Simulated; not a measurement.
# YOs2B2, a composed functional: a self-consistent calculation at fixed positions

Program: an electronic-structure code (development build), plane waves with its own PAW datasets. The cell is a known structure type with other elements put in, at an estimated volume. It was generated, and needn't be a real material.

## Input

Lengths are in Å, energies in eV and positions fractional. Keys for the starting density, mixing and convergence are left out.

```yaml
crystal:
  lattice:
    - [0.0, 3.773677, 0.0]
    - [3.773677, 0.0, 0.0]
    - [1.886839, 1.886839, -4.421574]
  atoms:
    - { symbol: "Y", position: [0.0, 0.0, 0.0] }
    - { symbol: Os, position: [0.75, 0.25, 0.5] }
    - { symbol: Os, position: [0.25, 0.75, 0.5] }
    - { symbol: B, position: [0.375, 0.375, 0.25] }
    - { symbol: B, position: [0.625, 0.625, 0.75] }
kpoints:
  mp_grid: { grid: [5, 5, 4], shift: [0.5, 0.5, 0.5] }
magnetization:
  spin_polarized: false
scf:
  occupations: { method: fermi_dirac, width: 0.1087 }
  lower_state_search: "off"
hamiltonian:
  pseudopotentials: { kind: paw }
  xc: { exchange: rpbe, correlation: vwn5 }
basis:
  ecutwfc: 420
```

## Result

- Free energy: -27195.8813 eV per cell, -5439.1763 eV per atom (its zero depends on the PAW datasets)
- Energy extrapolated to zero smearing: -27195.8253 eV per cell
- Valence electrons: 49
- k-points at the start of the run: 30
- Spin: not polarised

Electrons near each atom are the smooth valence density's integral over a sphere (radii in Å: Y 1.40, Os 1.40, B 1.15). The spheres may overlap, only waves up to 11 Å⁻¹ are summed, and the values aren't ionic charges.

| Atom | Electrons |
|---|---|
| Y 1 | 9.19 |
| Os 2 | 15.50 |
| Os 3 | 15.50 |
| B 4 | 3.17 |
| B 5 | 3.17 |

Long-wave Fourier components of the smooth valence density, as its integral over the cell times exp(-iG·r), in electrons:

| h k l | d, Å | Re | Im |
|---|---|---|---|
| 0 0 1 | 4.422 | -16.9 | 0.00 |
| 0 1 0 | 3.471 | 3.75 | 0.00 |
| 1 0 0 | 3.471 | 3.75 | 0.00 |
| 0 1 1 | 3.471 | 3.75 | 0.00 |
| 1 0 1 | 3.471 | 3.75 | 0.00 |
| 1 -1 0 | 2.668 | -9.09 | 0.00 |
| 1 1 1 | 2.668 | -9.09 | 0.00 |
| 0 1 -1 | 2.323 | 4.96 | 0.00 |
| 1 0 -1 | 2.323 | 4.96 | 0.00 |
| 0 1 2 | 2.323 | 4.96 | 0.00 |
| 1 0 2 | 2.323 | 4.96 | 0.00 |
| 1 1 0 | 2.285 | 16.5 | 0.00 |
| 1 -1 1 | 2.285 | 16.5 | 0.00 |
| 1 -1 -1 | 2.285 | 16.5 | 0.00 |

This state isn't known to be the ground state.
